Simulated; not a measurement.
# Fe4Sb4S4, PBE: a self-consistent calculation at fixed positions

Program: an electronic-structure code (development build), plane waves with its own PAW datasets. The cell is strained, with displaced atoms. It was generated, and needn't be a real material.

## Input

Lengths are in Å, energies in eV and positions fractional. Keys for the starting density, mixing and convergence are left out.

```yaml
crystal:
  lattice:
    - [6.117068, 0.012269, 0.043793]
    - [0.012085, 6.045772, -0.05199]
    - [2.344923, -0.044269, 5.709747]
  atoms:
    - { symbol: Fe, position: [0.724541, 0.005294, 0.289598] }
    - { symbol: Fe, position: [0.307392, 0.528829, 0.162287] }
    - { symbol: Fe, position: [0.303164, 0.002483, 0.703514] }
    - { symbol: Fe, position: [0.685103, 0.48802, 0.793999] }
    - { symbol: Sb, position: [0.182707, 0.132469, 0.129886] }
    - { symbol: Sb, position: [0.878872, 0.654854, 0.368149] }
    - { symbol: Sb, position: [0.856287, 0.885497, 0.845082] }
    - { symbol: Sb, position: [0.170177, 0.366095, 0.623237] }
    - { symbol: S, position: [0.678412, 0.152117, 0.673577] }
    - { symbol: S, position: [0.350849, 0.671412, 0.816667] }
    - { symbol: S, position: [0.3366, 0.862716, 0.327549] }
    - { symbol: S, position: [0.632136, 0.333041, 0.184467] }
kpoints:
  mp_grid: { grid: [3, 3, 3], shift: [0.0, 0.0, 0.0] }
magnetization:
  spin_polarized: false
scf:
  occupations: { method: fermi_dirac }
  lower_state_search: "off"
hamiltonian:
  pseudopotentials: { kind: paw }
  xc: pbe
basis:
  ecutwfc: 420
```

## Result

- Free energy: -47470.2942 eV per cell, -3955.8579 eV per atom (its zero depends on the PAW datasets)
- Energy extrapolated to zero smearing: -47470.2292 eV per cell
- Valence electrons: 148
- k-points at the start of the run: 14
- Spin: not polarised

Electrons near each atom are the smooth valence density's integral over a sphere (radii in Å: Fe 1.40, Sb 1.40, S 1.32). The spheres may overlap, only waves up to 11 Å⁻¹ are summed, and the values aren't ionic charges.

| Atom | Electrons |
|---|---|
| Fe 1 | 16.00 |
| Fe 2 | 16.14 |
| Fe 3 | 16.15 |
| Fe 4 | 16.03 |
| Sb 5 | 13.21 |
| Sb 6 | 13.17 |
| Sb 7 | 13.19 |
| Sb 8 | 13.08 |
| S 9 | 5.53 |
| S 10 | 5.55 |
| S 11 | 5.45 |
| S 12 | 5.36 |

Long-wave Fourier components of the smooth valence density, as its integral over the cell times exp(-iG·r), in electrons:

| h k l | d, Å | Re | Im |
|---|---|---|---|
| 0 1 0 | 6.045 | 3.99 | 0.61 |
| 0 0 1 | 5.692 | 1.45 | 2.15 |
| 1 0 0 | 5.642 | -0.22 | -3.62 |
| 1 0 1 | 5.116 | -5.33 | -6.04 |
| 0 1 -1 | 4.180 | -4.56 | 0.48 |
| 1 1 0 | 4.146 | -9.01 | 5.98 |
| 0 1 1 | 4.109 | 0.47 | -1.50 |
| 1 -1 0 | 4.104 | 16.3 | -1.17 |
| 1 -1 1 | 3.917 | 36.6 | 5.19 |
| 1 1 1 | 3.893 | 43.8 | 0.43 |
| 1 0 -1 | 3.403 | -4.10 | -0.62 |
| 1 0 2 | 3.061 | -37.1 | -1.78 |
| 2 0 1 | 3.038 | 0.61 | -0.23 |
| 0 2 0 | 3.022 | 37.3 | -2.75 |

This state isn't known to be the ground state.
